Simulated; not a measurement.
# CsOCN, a composed functional: a self-consistent calculation at fixed positions

Program: an electronic-structure code (development build), plane waves with its own PAW datasets. The cell is a known structure type with other elements put in, at an estimated volume. It was generated, and needn't be a real material.

## Input

Lengths are in Å, energies in eV and positions fractional. Keys for the starting density, mixing and convergence are left out.

```yaml
crystal:
  lattice:
    - [1.34209, -3.857204, 0.0]
    - [0.0, 2.162086, -3.464768]
    - [4.871819, 3.857204, 0.0]
  atoms:
    - { symbol: Cs, position: [0.5, 0.5, 0.5] }
    - { symbol: O, position: [0.92, 0.08, 0.76] }
    - { symbol: C, position: [0.995, 0.005, 0.985] }
    - { symbol: "N", position: [0.075, 0.925, 0.225] }
kpoints:
  mp_grid: { grid: [3, 3, 2], shift: [0, 0, 0] }
magnetization:
  spin_polarized: false
scf:
  occupations: { method: fermi_dirac }
hamiltonian:
  pseudopotentials: { kind: paw }
  xc: { preset: r2scan0, exx: 0.267 }
basis:
  ecutwfc: 500
```

## Result

The hybrid ran on the mesh above. Its free energy and density were then corrected to a 5×5×3 mesh, by adding the change that an r2SCAN run showed between the two meshes.

- Free energy: -6889.5761 eV per cell, -1722.3940 eV per atom (its zero depends on the PAW datasets)
- Valence electrons: 24
- k-points at the start of the run: 8
- Spin: not polarised

Electrons near each atom are the smooth valence density's integral over a sphere (radii in Å: Cs 1.40, O 0.95, C 1.06, N 1.02). The spheres may overlap, only waves up to 11 Å⁻¹ are summed, and the values aren't ionic charges.

| Atom | Electrons |
|---|---|
| Cs 1 | 6.77 |
| O 2 | 5.90 |
| C 3 | 4.56 |
| N 4 | 4.93 |

Long-wave Fourier components of the smooth valence density, as its integral over the cell times exp(-iG·r), in electrons:

| h k l | d, Å | Re | Im |
|---|---|---|---|
| 0 0 1 | 5.749 | -2.15 | 1.25 |
| 1 0 0 | 3.465 | 6.09 | 0.69 |
| 0 1 0 | 3.465 | 6.09 | -0.69 |
| 1 -1 -1 | 3.465 | 6.09 | -0.69 |
| 1 0 -1 | 3.272 | 10.5 | -1.12 |
| 0 1 1 | 3.272 | 10.5 | 1.12 |
| 1 -1 0 | 3.272 | 10.5 | 1.12 |
| 0 0 2 | 2.875 | -2.91 | -0.34 |
| 1 0 1 | 2.735 | 1.47 | 0.99 |
| 1 -1 -2 | 2.735 | 1.47 | -0.99 |
| 0 1 -1 | 2.735 | 1.47 | -0.99 |
| 1 0 -2 | 2.470 | -5.37 | -0.52 |
| 1 -1 1 | 2.470 | -5.37 | 0.52 |
| 0 1 2 | 2.470 | -5.37 | 0.52 |

This state isn't known to be the ground state.
